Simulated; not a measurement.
# SbCl6Rb2, r2SCAN: a self-consistent calculation at fixed positions

Program: an electronic-structure code (development build), plane waves with its own PAW datasets. The cell matches entry 1518096 of the Crystallography Open Database, at 0.997 times its volume per atom.

## Input

Lengths are in Å, energies in eV and positions fractional. Keys for the starting density, mixing and convergence are left out.

```yaml
crystal:
  lattice:
    - [0.0, 5.06560444, 5.06560444]
    - [5.06560444, 0.0, 5.06560444]
    - [5.06560444, 5.06560444, 0.0]
  atoms:
    - { symbol: Sb, position: [0.0, 0.0, 0.0] }
    - { symbol: Cl, position: [0.7603, 0.2397, 0.2397] }
    - { symbol: Cl, position: [0.2397, 0.7603, 0.2397] }
    - { symbol: Cl, position: [0.2397, 0.7603, 0.7603] }
    - { symbol: Cl, position: [0.7603, 0.2397, 0.7603] }
    - { symbol: Cl, position: [0.2397, 0.2397, 0.7603] }
    - { symbol: Cl, position: [0.7603, 0.7603, 0.2397] }
    - { symbol: Rb, position: [0.25, 0.25, 0.25] }
    - { symbol: Rb, position: [0.75, 0.75, 0.75] }
kpoints:
  mp_grid: { grid: [3, 3, 3], shift: [0.0, 0.0, 0.0] }
magnetization:
  spin_polarized: false
scf:
  occupations: { method: fermi_dirac }
  lower_state_search: "off"
hamiltonian:
  pseudopotentials: { kind: paw }
  xc: r2scan
basis:
  ecutwfc: 500
```

## Result

- Free energy: -19570.1822 eV per cell, -2174.4647 eV per atom (its zero depends on the PAW datasets)
- Energy extrapolated to zero smearing: -19570.1372 eV per cell
- Valence electrons: 75
- k-points at the start of the run: 4
- Spin: not polarised

Electrons near each atom are the smooth valence density's integral over a sphere (radii in Å: Sb 1.40, Cl 1.28, Rb 1.40). The spheres may overlap, only waves up to 11 Å⁻¹ are summed, and the values aren't ionic charges.

| Atom | Electrons |
|---|---|
| Sb 1 | 13.18 |
| Cl 2 | 6.25 |
| Cl 3 | 6.25 |
| Cl 4 | 6.25 |
| Cl 5 | 6.25 |
| Cl 6 | 6.25 |
| Cl 7 | 6.25 |
| Rb 8 | 7.44 |
| Rb 9 | 7.44 |

Long-wave Fourier components of the smooth valence density, as the integral over the cell of the density times exp(-iG·r), in electrons:

| h k l | d, Å | Re | Im |
|---|---|---|---|
| 0 0 1 | 5.849 | 14.7 | 0.00 |
| 0 1 0 | 5.849 | 14.7 | 0.00 |
| 1 0 0 | 5.849 | 14.7 | 0.00 |
| 1 1 1 | 5.849 | 14.7 | 0.00 |
| 0 1 1 | 5.066 | 10.0 | 0.00 |
| 1 0 1 | 5.066 | 10.0 | 0.00 |
| 1 1 0 | 5.066 | 10.0 | 0.00 |
| 1 2 1 | 3.582 | 11.4 | 0.00 |
| 2 1 1 | 3.582 | 11.4 | 0.00 |
| 0 1 -1 | 3.582 | 11.4 | 0.00 |
| 1 0 -1 | 3.582 | 11.4 | 0.00 |
| 1 1 2 | 3.582 | 11.4 | 0.00 |
| 1 -1 0 | 3.582 | 11.4 | 0.00 |
| 0 1 2 | 3.055 | 8.38 | 0.00 |

This state isn't known to be the ground state.
